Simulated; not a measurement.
# TeCu2Na2O6Ir, PBE: a self-consistent calculation at fixed positions

Program: an electronic-structure code (development build), plane waves with its own PAW datasets. The cell is a crystal's, with a point defect. It was generated, and needn't be a real material.

## Input

Lengths are in Å, energies in eV and positions fractional. Keys for the starting density, mixing and convergence are left out.

```yaml
crystal:
  lattice:
    - [2.938703, 4.505471, 0.088818]
    - [2.962796, -4.521318, 0.067447]
    - [2.323649, -0.02003, -5.463035]
  atoms:
    - { symbol: Te, position: [0.979263, 0.037037, 0.02631] }
    - { symbol: Cu, position: [0.666853, 0.323347, 0.998763] }
    - { symbol: Cu, position: [0.367915, 0.660292, 0.994622] }
    - { symbol: Na, position: [0.200364, 0.86816, 0.475743] }
    - { symbol: Na, position: [0.802218, 0.196626, 0.472736] }
    - { symbol: O, position: [0.397256, 0.051388, 0.767757] }
    - { symbol: O, position: [0.94604, 0.662294, 0.162025] }
    - { symbol: O, position: [0.619526, 0.00754, 0.250842] }
    - { symbol: O, position: [0.071444, 0.390442, 0.753366] }
    - { symbol: O, position: [0.759669, 0.753084, 0.816192] }
    - { symbol: O, position: [0.245964, 0.181995, 0.166818] }
    - { symbol: Ir, position: [0.326988, 0.358815, 0.577581] }
kpoints:
  mp_grid: { grid: [4, 4, 3], shift: [0.0, 0.0, 0.5] }
magnetization:
  spin_polarized: false
scf:
  occupations: { method: fermi_dirac, width: 0.0184 }
  lower_state_search: "off"
hamiltonian:
  pseudopotentials: { kind: paw }
  xc: pbe
basis:
  ecutwfc: 420
```

## Result

- Free energy: -38529.7547 eV per cell, -3210.8129 eV per atom (its zero depends on the PAW datasets)
- Energy extrapolated to zero smearing: -38529.7459 eV per cell
- Valence electrons: 125
- k-points at the start of the run: 26
- Spin: not polarised

Electrons near each atom are the smooth valence density's integral over a sphere (radii in Å: Te 1.40, Cu 1.40, Na 1.40, O 0.95, Ir 1.40). The spheres may overlap, only waves up to 11 Å⁻¹ are summed, and the values aren't ionic charges.

| Atom | Electrons |
|---|---|
| Te 1 | 14.94 |
| Cu 2 | 18.75 |
| Cu 3 | 18.39 |
| Na 4 | 8.68 |
| Na 5 | 8.69 |
| O 6 | 5.60 |
| O 7 | 5.64 |
| O 8 | 5.69 |
| O 9 | 6.00 |
| O 10 | 5.54 |
| O 11 | 5.81 |
| Ir 12 | 16.78 |

Long-wave Fourier components of the smooth valence density, as its integral over the cell times exp(-iG·r), in electrons:

| h k l | d, Å | Re | Im |
|---|---|---|---|
| 0 0 1 | 5.523 | 27.8 | 3.66 |
| 0 1 0 | 4.698 | 0.74 | -15.8 |
| 1 0 0 | 4.685 | -6.86 | -8.16 |
| 1 -1 0 | 4.513 | 0.63 | 3.47 |
| 0 1 1 | 4.315 | -2.05 | -2.28 |
| 1 0 1 | 4.290 | 2.24 | 8.08 |
| 1 -1 -1 | 3.503 | 3.03 | -3.90 |
| 1 -1 1 | 3.486 | -4.46 | 6.86 |
| 1 0 -1 | 3.126 | -11.8 | 15.9 |
| 0 1 -1 | 3.124 | -8.71 | 16.2 |
| 1 1 1 | 2.923 | 23.4 | -14.6 |
| 0 1 2 | 2.799 | -17.1 | -1.39 |
| 1 0 2 | 2.787 | -17.2 | -4.41 |
| 0 0 2 | 2.761 | 33.8 | -8.29 |

This state isn't known to be the ground state.
